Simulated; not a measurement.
# OsCa, a composed functional: a self-consistent calculation at fixed positions

Program: an electronic-structure code (development build), plane waves with its own PAW datasets. The cell is a known structure type with other elements put in, at an estimated volume. It was generated, and needn't be a real material.

## Input

Lengths are in Å, energies in eV and positions fractional. Keys for the starting density, mixing and convergence are left out.

```yaml
crystal:
  lattice:
    - [3.398547, 0.0, 0.0]
    - [0.0, 3.398547, 0.0]
    - [0.0, 0.0, 3.398547]
  atoms:
    - { symbol: Os, position: [0.5, 0.5, 0.5] }
    - { symbol: Ca, position: [0.0, 0.0, 0.0] }
kpoints:
  mp_grid: { grid: [3, 3, 3], shift: [0, 0, 0] }
magnetization:
  spin_polarized: false
scf:
  occupations: { method: fermi_dirac }
hamiltonian:
  pseudopotentials: { kind: paw }
  xc:
    exchange: pbe
    correlation: pbe
    exx: { coeff: 0.151, omega: 0.111 }
basis:
  ecutwfc: 420
```

## Result

The hybrid ran on the mesh above. Its free energy and density were then corrected to a 5×5×5 mesh, by adding the change that a PBE run showed between the two meshes.

- Free energy: -13199.9728 eV per cell, -6599.9864 eV per atom (its zero depends on the PAW datasets)
- Valence electrons: 26
- k-points at the start of the run: 4
- Spin: not polarised

Electrons near each atom are the smooth valence density's integral over a sphere (radii in Å: Os 1.40, Ca 1.40). The spheres may overlap, only waves up to 11 Å⁻¹ are summed, and the values aren't ionic charges.

| Atom | Electrons |
|---|---|
| Os 1 | 14.61 |
| Ca 2 | 8.81 |

Long-wave Fourier components of the smooth valence density, as its integral over the cell times exp(-iG·r), in electrons:

| h k l | d, Å | Re | Im |
|---|---|---|---|
| 0 0 1 | 3.398 | -3.96 | 0.00 |
| 0 1 0 | 3.398 | -3.96 | 0.00 |
| 1 0 0 | 3.398 | -3.96 | 0.00 |
| 0 1 1 | 2.403 | 11.4 | 0.00 |
| 0 1 -1 | 2.403 | 11.4 | 0.00 |
| 1 0 1 | 2.403 | 11.4 | 0.00 |
| 1 0 -1 | 2.403 | 11.4 | 0.00 |
| 1 1 0 | 2.403 | 11.4 | 0.00 |
| 1 -1 0 | 2.403 | 11.4 | 0.00 |
| 1 1 1 | 1.962 | -1.43 | 0.00 |
| 1 1 -1 | 1.962 | -1.43 | 0.00 |
| 1 -1 1 | 1.962 | -1.43 | 0.00 |
| 1 -1 -1 | 1.962 | -1.43 | 0.00 |
| 0 0 2 | 1.699 | 6.26 | 0.00 |

This state isn't known to be the ground state.
